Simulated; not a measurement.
# Se4As4Nd4, PBE: a self-consistent calculation at fixed positions

Program: an electronic-structure code (development build), plane waves with its own PAW datasets. The cell is disordered. It was generated, and needn't be a real material.

## Input

Lengths are in Å, energies in eV and positions fractional. Keys for the starting density, mixing and convergence are left out.

```yaml
crystal:
  lattice:
    - [5.80783, -1.163607, -0.127888]
    - [0.030555, 8.026492, 1.989276]
    - [-0.261287, -0.357929, 6.697762]
  atoms:
    - { symbol: Se, position: [0.044802, 0.594809, 0.973154] }
    - { symbol: Se, position: [0.109611, 0.488587, 0.643204] }
    - { symbol: Se, position: [0.240711, 0.102044, 0.091434] }
    - { symbol: Se, position: [0.82799, 0.663804, 0.438589] }
    - { symbol: As, position: [0.934811, 0.04059, 0.373717] }
    - { symbol: As, position: [0.94266, 0.390799, 0.312336] }
    - { symbol: As, position: [0.297101, 0.015314, 0.748463] }
    - { symbol: As, position: [0.384657, 0.414342, 0.942985] }
    - { symbol: Nd, position: [0.432974, 0.330953, 0.416568] }
    - { symbol: Nd, position: [0.629544, 0.779079, 0.943989] }
    - { symbol: Nd, position: [0.391137, 0.82238, 0.415758] }
    - { symbol: Nd, position: [0.785211, 0.222824, 0.940518] }
kpoints:
  mp_grid: { grid: [3, 3, 3], shift: [0.5, 0.0, 0.0] }
magnetization:
  spin_polarized: false
scf:
  occupations: { method: fermi_dirac }
  lower_state_search: "off"
hamiltonian:
  pseudopotentials: { kind: paw }
  xc: pbe
basis:
  ecutwfc: 420
```

## Result

- Free energy: -70624.2730 eV per cell, -5885.3561 eV per atom (its zero depends on the PAW datasets)
- Energy extrapolated to zero smearing: -70623.0052 eV per cell
- Valence electrons: 180
- k-points at the start of the run: 14
- Spin: not polarised

Electrons near each atom are the smooth valence density's integral over a sphere (radii in Å: Se 1.40, As 1.40, Nd 1.40). The spheres may overlap, only waves up to 11 Å⁻¹ are summed, and the values aren't ionic charges.

| Atom | Electrons |
|---|---|
| Se 1 | 15.02 |
| Se 2 | 15.13 |
| Se 3 | 15.07 |
| Se 4 | 14.99 |
| As 5 | 13.85 |
| As 6 | 14.06 |
| As 7 | 13.97 |
| As 8 | 14.07 |
| Nd 9 | 11.53 |
| Nd 10 | 11.49 |
| Nd 11 | 11.51 |
| Nd 12 | 11.52 |

Long-wave Fourier components of the smooth valence density, as its integral over the cell times exp(-iG·r), in electrons:

| h k l | d, Å | Re | Im |
|---|---|---|---|
| 0 1 0 | 7.979 | -14.7 | -9.47 |
| 0 0 1 | 6.592 | 3.54 | -6.86 |
| 1 0 0 | 5.814 | 19.2 | -18.9 |
| 0 1 1 | 5.609 | -5.05 | -16.0 |
| 1 -1 0 | 5.181 | -3.66 | -5.05 |
| 0 1 -1 | 4.680 | 7.68 | -5.17 |
| 1 0 -1 | 4.390 | -26.0 | 2.33 |
| 1 -1 -1 | 4.359 | 1.73 | 11.5 |
| 1 0 1 | 4.331 | 5.73 | -20.9 |
| 1 1 0 | 4.330 | -29.9 | -7.61 |
| 0 2 0 | 3.990 | 18.2 | -4.85 |
| 1 -1 1 | 3.837 | 0.89 | -12.0 |
| 1 1 1 | 3.776 | -11.5 | -2.60 |
| 0 2 1 | 3.727 | -2.03 | -0.82 |

This state isn't known to be the ground state.
